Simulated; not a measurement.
# H6K2O6, a composed functional: a self-consistent calculation at fixed positions

Program: an electronic-structure code (development build), plane waves with its own PAW datasets. The cell is a crystal's, with a point defect. It was generated, and needn't be a real material.

## Input

Lengths are in Å, energies in eV and positions fractional. Keys for the starting density, mixing and convergence are left out.

```yaml
crystal:
  lattice:
    - [3.321276, 1.87832, 4.309377]
    - [-3.274469, 1.936486, 4.247819]
    - [0.073777, -3.680095, 4.219037]
  atoms:
    - { symbol: H, position: [0.231259, 0.359604, 0.803723] }
    - { symbol: H, position: [0.785425, 0.242477, 0.363382] }
    - { symbol: H, position: [0.364886, 0.796087, 0.239234] }
    - { symbol: H, position: [0.761246, 0.652458, 0.201724] }
    - { symbol: H, position: [0.188128, 0.765662, 0.645196] }
    - { symbol: H, position: [0.637741, 0.203802, 0.758849] }
    - { symbol: K, position: [0.293564, 0.280231, 0.278193] }
    - { symbol: K, position: [0.708042, 0.708621, 0.715703] }
    - { symbol: O, position: [0.29486, 0.175284, 0.790824] }
    - { symbol: O, position: [0.800591, 0.29088, 0.184907] }
    - { symbol: O, position: [0.174916, 0.800193, 0.292674] }
    - { symbol: O, position: [0.709134, 0.823326, 0.196885] }
    - { symbol: O, position: [0.205726, 0.713693, 0.816299] }
    - { symbol: O, position: [0.816254, 0.196341, 0.705087] }
kpoints:
  mp_grid: { grid: [4, 4, 4], shift: [0.0, 0.0, 0.0] }
magnetization:
  spin_polarized: false
scf:
  occupations: { method: tetrahedron }
  lower_state_search: "off"
hamiltonian:
  pseudopotentials: { kind: paw }
  xc: { exchange: r2scan, correlation: pbe }
basis:
  ecutwfc: 500
```

## Result

- Free energy: -6582.5750 eV per cell, -470.1839 eV per atom (its zero depends on the PAW datasets)
- Valence electrons: 60
- k-points at the start of the run: 36
- Spin: not polarised

Electrons near each atom are the smooth valence density's integral over a sphere (radii in Å: H 0.66, K 1.40, O 0.95). The spheres may overlap, only waves up to 11 Å⁻¹ are summed, and the values aren't ionic charges.

| Atom | Electrons |
|---|---|
| H 1 | 0.97 |
| H 2 | 1.19 |
| H 3 | 0.94 |
| H 4 | 1.23 |
| H 5 | 1.15 |
| H 6 | 1.11 |
| K 7 | 7.84 |
| K 8 | 7.84 |
| O 9 | 5.60 |
| O 10 | 5.68 |
| O 11 | 5.58 |
| O 12 | 5.70 |
| O 13 | 5.66 |
| O 14 | 5.65 |

Long-wave Fourier components of the smooth valence density, as its integral over the cell times exp(-iG·r), in electrons:

| h k l | d, Å | Re | Im |
|---|---|---|---|
| 0 1 0 | 5.213 | 2.43 | 0.01 |
| 1 0 0 | 5.207 | 0.99 | 0.20 |
| 0 0 1 | 5.078 | 1.61 | 0.04 |
| 1 0 1 | 4.274 | -1.61 | -0.47 |
| 1 1 1 | 4.257 | 1.09 | 0.38 |
| 1 1 0 | 4.250 | -1.37 | -0.08 |
| 0 1 1 | 4.169 | -2.12 | 0.18 |
| 1 -1 0 | 3.297 | 0.54 | -0.63 |
| 0 1 -1 | 3.268 | 0.88 | 0.33 |
| 1 0 -1 | 3.218 | 0.15 | 0.32 |
| 2 1 1 | 2.811 | -3.27 | -0.91 |
| 1 -1 1 | 2.796 | -1.27 | 0.15 |
| 1 2 1 | 2.782 | -3.13 | 1.05 |
| 1 1 2 | 2.747 | -2.44 | 0.85 |

This state isn't known to be the ground state.
